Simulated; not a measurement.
# BaThO3, PBE: a self-consistent calculation at fixed positions

Program: an electronic-structure code (development build), plane waves with its own PAW datasets. The cell is strained, with displaced atoms. It was generated, and needn't be a real material.

## Input

Lengths are in Å, energies in eV and positions fractional. Keys for the starting density, mixing and convergence are left out.

```yaml
crystal:
  lattice:
    - [4.618504, -0.052316, -0.006778]
    - [-0.052316, 4.35716, 0.061226]
    - [-0.006778, 0.061226, 4.45563]
  atoms:
    - { symbol: Ba, position: [0.014495, 0.994674, 0.999221] }
    - { symbol: Th, position: [0.497959, 0.490904, 0.501223] }
    - { symbol: O, position: [0.502107, 0.51439, 0.984733] }
    - { symbol: O, position: [0.98694, 0.521908, 0.518181] }
    - { symbol: O, position: [0.494568, 0.999882, 0.497908] }
kpoints:
  mp_grid: { grid: [4, 4, 4], shift: [0.0, 0.5, 0.0] }
magnetization:
  spin_polarized: false
scf:
  occupations: { method: fermi_dirac }
  lower_state_search: "off"
hamiltonian:
  pseudopotentials: { kind: paw }
  xc: pbe
basis:
  ecutwfc: 420
```

## Result

- Free energy: -20894.0094 eV per cell, -4178.8019 eV per atom (its zero depends on the PAW datasets)
- Energy extrapolated to zero smearing: -20894.0094 eV per cell
- Valence electrons: 40
- k-points at the start of the run: 32
- Spin: not polarised

Electrons near each atom are the smooth valence density's integral over a sphere (radii in Å: Ba 1.40, Th 1.40, O 0.95). The spheres may overlap, only waves up to 11 Å⁻¹ are summed, and the values aren't ionic charges.

| Atom | Electrons |
|---|---|
| Ba 1 | 7.30 |
| Th 2 | 9.04 |
| O 3 | 5.73 |
| O 4 | 5.68 |
| O 5 | 5.77 |

Long-wave Fourier components of the smooth valence density, as the integral over the cell of the density times exp(-iG·r), in electrons:

| h k l | d, Å | Re | Im |
|---|---|---|---|
| 1 0 0 | 4.617 | -6.77 | -0.31 |
| 0 0 1 | 4.454 | -6.64 | 1.16 |
| 0 1 0 | 4.355 | -6.52 | 1.05 |
| 1 0 -1 | 3.210 | 3.67 | -0.60 |
| 1 -1 0 | 3.206 | 3.63 | -1.53 |
| 1 0 1 | 3.202 | 3.54 | -0.31 |
| 0 1 1 | 3.158 | 3.24 | -0.91 |
| 1 1 0 | 3.132 | 3.27 | -0.29 |
| 0 1 -1 | 3.072 | 3.17 | 1.20 |
| 1 -1 -1 | 2.630 | 11.8 | 1.16 |
| 1 1 1 | 2.584 | 11.8 | -0.85 |
| 1 -1 1 | 2.575 | 11.8 | 1.18 |
| 1 1 -1 | 2.540 | 11.6 | -0.84 |
| 2 0 0 | 2.309 | 14.7 | 0.50 |

This state isn't known to be the ground state.
